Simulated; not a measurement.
# BrYTe4Bi2, revPBE: a self-consistent calculation at fixed positions

Program: an electronic-structure code (development build), plane waves with its own PAW datasets. The cell is a known structure type with other elements put in, then strained and with its atoms displaced. It was generated, and needn't be a real material.

## Input

Lengths are in Å, energies in eV and positions fractional. Keys for the starting density, mixing and convergence are left out.

```yaml
crystal:
  lattice:
    - [4.598739, 0.012859, -0.000859]
    - [0.012859, 4.606347, 0.017735]
    - [-0.00203, 0.041926, 10.847833]
  atoms:
    - { symbol: Br, position: [0.98867, 0.00305, 0.516842] }
    - { symbol: "Y", position: [0.022199, 0.004982, 0.021425] }
    - { symbol: Te, position: [0.498399, 0.001402, 0.855444] }
    - { symbol: Te, position: [0.932138, 0.523353, 0.863638] }
    - { symbol: Te, position: [0.545014, 0.993939, 0.135702] }
    - { symbol: Te, position: [0.004399, 0.484668, 0.155224] }
    - { symbol: Bi, position: [0.493475, 0.517614, 0.706354] }
    - { symbol: Bi, position: [0.517085, 0.515683, 0.259524] }
kpoints:
  mp_grid: { grid: [4, 4, 2], shift: [0.0, 0.5, 0.0] }
magnetization:
  spin_polarized: false
scf:
  occupations: { method: fermi_dirac, width: 0.1201 }
  lower_state_search: "off"
hamiltonian:
  pseudopotentials: { kind: paw }
  xc: revpbe
basis:
  ecutwfc: 420
```

## Result

- Free energy: -59394.9623 eV per cell, -7424.3703 eV per atom (its zero depends on the PAW datasets)
- Energy extrapolated to zero smearing: -59394.8636 eV per cell
- Valence electrons: 112
- k-points at the start of the run: 16
- Spin: not polarised

Electrons near each atom are the smooth valence density's integral over a sphere (radii in Å: Br 1.40, Y 1.40, Te 1.40, Bi 1.40). The spheres may overlap, only waves up to 11 Å⁻¹ are summed, and the values aren't ionic charges.

| Atom | Electrons |
|---|---|
| Br 1 | 5.99 |
| Y 2 | 9.62 |
| Te 3 | 14.37 |
| Te 4 | 14.38 |
| Te 5 | 14.69 |
| Te 6 | 14.69 |
| Bi 7 | 12.89 |
| Bi 8 | 13.23 |

Long-wave Fourier components of the smooth valence density, as its integral over the cell times exp(-iG·r), in electrons:

| h k l | d, Å | Re | Im |
|---|---|---|---|
| 0 0 1 | 10.848 | 36.7 | -1.76 |
| 0 0 2 | 5.424 | -20.1 | -7.72 |
| 0 1 0 | 4.606 | -8.93 | 2.94 |
| 1 0 0 | 4.599 | -9.86 | 8.15 |
| 0 1 1 | 4.252 | 5.00 | 1.48 |
| 1 0 -1 | 4.234 | 5.07 | 6.46 |
| 1 0 1 | 4.233 | 5.00 | 1.30 |
| 0 1 -1 | 4.228 | 8.88 | -1.03 |
| 0 0 3 | 3.616 | -28.1 | 3.37 |
| 0 1 2 | 3.524 | 26.4 | -1.54 |
| 1 0 -2 | 3.508 | 27.2 | -2.80 |
| 1 0 2 | 3.507 | 23.1 | -1.42 |
| 0 1 -2 | 3.498 | 29.5 | -2.21 |
| 1 1 0 | 3.264 | -13.6 | -4.22 |

This state isn't known to be the ground state.
